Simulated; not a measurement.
# SbSe4Na3, PBE: a self-consistent calculation at fixed positions

Program: an electronic-structure code (development build), plane waves with its own PAW datasets. The cell is a slab in vacuum. It was generated, and needn't be a real material.

## Input

Lengths are in Å, energies in eV and positions fractional. Keys for the starting density, mixing and convergence are left out.

```yaml
crystal:
  lattice:
    - [6.497511, 0.0, 0.0]
    - [-1.891252, -6.289886, 0.0]
    - [0.0, 0.0, 20.32374331]
  atoms:
    - { symbol: Sb, position: [0.638386, 0.600493, 0.58176996] }
    - { symbol: Se, position: [0.264399, 0.269887, 0.41823004] }
    - { symbol: Se, position: [0.62124, 0.234717, 0.57256734] }
    - { symbol: Se, position: [0.785816, 0.752688, 0.48804277] }
    - { symbol: Se, position: [0.239588, 0.58931, 0.5701086] }
    - { symbol: Na, position: [0.348125, 0.836302, 0.44391724] }
    - { symbol: Na, position: [0.807624, 0.33009, 0.45903231] }
    - { symbol: Na, position: [0.102982, 0.123097, 0.58103028] }
kpoints:
  mp_grid: { grid: [3, 3, 1], shift: [0.5, 0.5, 0.0] }
magnetization:
  spin_polarized: false
scf:
  occupations: { method: methfessel_paxton, width: 0.0217 }
  lower_state_search: "off"
hamiltonian:
  pseudopotentials: { kind: paw }
  xc: pbe
efield:
  axis: 3
  dipole_correction: true
basis:
  ecutwfc: 420
```

## Result

- Free energy: -32822.2622 eV per cell, -4102.7828 eV per atom (its zero depends on the PAW datasets)
- Energy extrapolated to zero smearing: -32822.2623 eV per cell
- Valence electrons: 106
- k-points at the start of the run: 5
- Spin: not polarised

Electrons near each atom are the smooth valence density's integral over a sphere (radii in Å: Sb 1.40, Se 1.40, Na 1.40). The spheres may overlap, only waves up to 11 Å⁻¹ are summed, and the values aren't ionic charges.

| Atom | Electrons |
|---|---|
| Sb 1 | 13.38 |
| Se 2 | 14.72 |
| Se 3 | 15.08 |
| Se 4 | 15.22 |
| Se 5 | 14.91 |
| Na 6 | 8.16 |
| Na 7 | 8.28 |
| Na 8 | 8.14 |

Long-wave Fourier components of the smooth valence density, as its integral over the cell times exp(-iG·r), in electrons:

| h k l | d, Å | Re | Im |
|---|---|---|---|
| 0 0 1 | 20.324 | -95.8 | 11.0 |
| 0 0 2 | 10.162 | 68.4 | -18.2 |
| 0 0 3 | 6.775 | -32.2 | 19.1 |
| 0 1 0 | 6.290 | -17.0 | -5.00 |
| 1 0 0 | 6.222 | -11.4 | 1.04 |
| 0 1 1 | 6.009 | 11.6 | -3.55 |
| 0 1 -1 | 6.009 | 18.4 | 9.30 |
| 1 0 1 | 5.950 | 2.55 | -6.55 |
| 1 0 -1 | 5.950 | 16.7 | 1.19 |
| 0 1 2 | 5.348 | -4.54 | 13.9 |
| 0 1 -2 | 5.348 | -14.9 | -8.29 |
| 1 0 2 | 5.306 | 6.38 | 13.7 |
| 1 0 -2 | 5.306 | -16.3 | 0.50 |
| 1 -1 0 | 5.242 | 13.0 | -2.63 |

This state isn't known to be the ground state.
